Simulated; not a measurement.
# Sc5S9, a composed functional: a self-consistent calculation at fixed positions

Program: an electronic-structure code (development build), plane waves with its own PAW datasets. The system is an isolated atom, molecule or cluster in a periodic box.

## Input

Lengths are in Å, energies in eV and positions fractional. Keys for the starting density, mixing and convergence are left out.

```yaml
crystal:
  lattice:
    - [13.654723, 0.0, 0.0]
    - [0.0, 12.874924, 0.0]
    - [0.0, 0.0, 14.135405]
  atoms:
    - { symbol: Sc, position: [0.538746172, 0.475635794, 0.453804752] }
    - { symbol: S, position: [0.708223476, 0.478929038, 0.531530237] }
    - { symbol: S, position: [0.630435702, 0.434554289, 0.293104078] }
    - { symbol: S, position: [0.366600273, 0.472659038, 0.371498193] }
    - { symbol: S, position: [0.447782186, 0.511761423, 0.60919504] }
    - { symbol: S, position: [0.506255791, 0.277249009, 0.490361883] }
    - { symbol: Sc, position: [0.421627068, 0.319785243, 0.655517207] }
    - { symbol: S, position: [0.259300802, 0.320796497, 0.558399547] }
    - { symbol: Sc, position: [0.33710133, 0.275005944, 0.397338158] }
    - { symbol: Sc, position: [0.740699198, 0.67872365, 0.503530031] }
    - { symbol: S, position: [0.57237735, 0.672361458, 0.409954393] }
    - { symbol: Sc, position: [0.656617112, 0.635759104, 0.250483146] }
    - { symbol: S, position: [0.587576163, 0.314162786, 0.749516854] }
    - { symbol: S, position: [0.665168385, 0.724994056, 0.663074421] }
kpoints:
  mp_grid: { grid: [1, 1, 1], shift: [0.0, 0.0, 0.0] }
magnetization:
  spin_polarized: true
scf:
  occupations: { method: fermi_dirac }
hamiltonian:
  pseudopotentials: { kind: paw }
  xc: { exchange: slater, correlation: lda }
basis:
  ecutwfc: 420
```

## Result

- Free energy: -18271.8726 eV per cell, -1305.1338 eV per atom (its zero depends on the PAW datasets)
- Energy extrapolated to zero smearing: -18271.6431 eV per cell
- Valence electrons: 109
- k-points at the start of the run: 1
- Spin: collinear
- Total spin moment of the cell: about 2.0 μB

Electrons near each atom are the smooth valence density's integral over a sphere (radii in Å: Sc 1.40, S 1.32). The spheres may overlap, only waves up to 11 Å⁻¹ are summed, and the values aren't ionic charges. The spin moments are the program's own, from other spheres that don't overlap.

| Atom | Electrons | Spin moment, μB |
|---|---|---|
| Sc 1 | 9.53 | -0.01 |
| S 2 | 5.06 | 0.24 |
| S 3 | 5.06 | 0.09 |
| S 4 | 5.09 | 0.11 |
| S 5 | 5.07 | 0.30 |
| S 6 | 5.19 | 0.03 |
| Sc 7 | 9.40 | -0.03 |
| S 8 | 5.13 | 0.08 |
| Sc 9 | 9.39 | 0.01 |
| Sc 10 | 9.39 | -0.05 |
| S 11 | 5.20 | 0.02 |
| Sc 12 | 9.34 | -0.21 |
| S 13 | 4.93 | 0.64 |
| S 14 | 4.96 | 0.32 |

Long-wave Fourier components of the smooth valence density, as its integral over the cell times exp(-iG·r), in electrons:

| h k l | d, Å | Re | Im |
|---|---|---|---|
| 0 0 1 | 14.135 | -70.4 | -5.85 |
| 1 0 0 | 13.655 | -65.8 | 16.6 |
| 0 1 0 | 12.875 | -60.2 | -13.5 |
| 1 0 1 | 9.821 | 45.2 | -2.00 |
| 1 0 -1 | 9.821 | 35.8 | -7.23 |
| 0 1 1 | 9.518 | 48.6 | 19.2 |
| 0 1 -1 | 9.518 | 28.9 | 1.43 |
| 1 1 0 | 9.367 | 3.70 | 2.09 |
| 1 -1 0 | 9.367 | 72.3 | -27.3 |
| 1 1 1 | 7.809 | -14.6 | -5.89 |
| 1 1 -1 | 7.809 | 17.0 | -3.65 |
| 1 -1 1 | 7.809 | -47.0 | 6.39 |
| 1 -1 -1 | 7.809 | -50.8 | 24.8 |
| 0 0 2 | 7.068 | 12.2 | 3.19 |

This state isn't known to be the ground state.
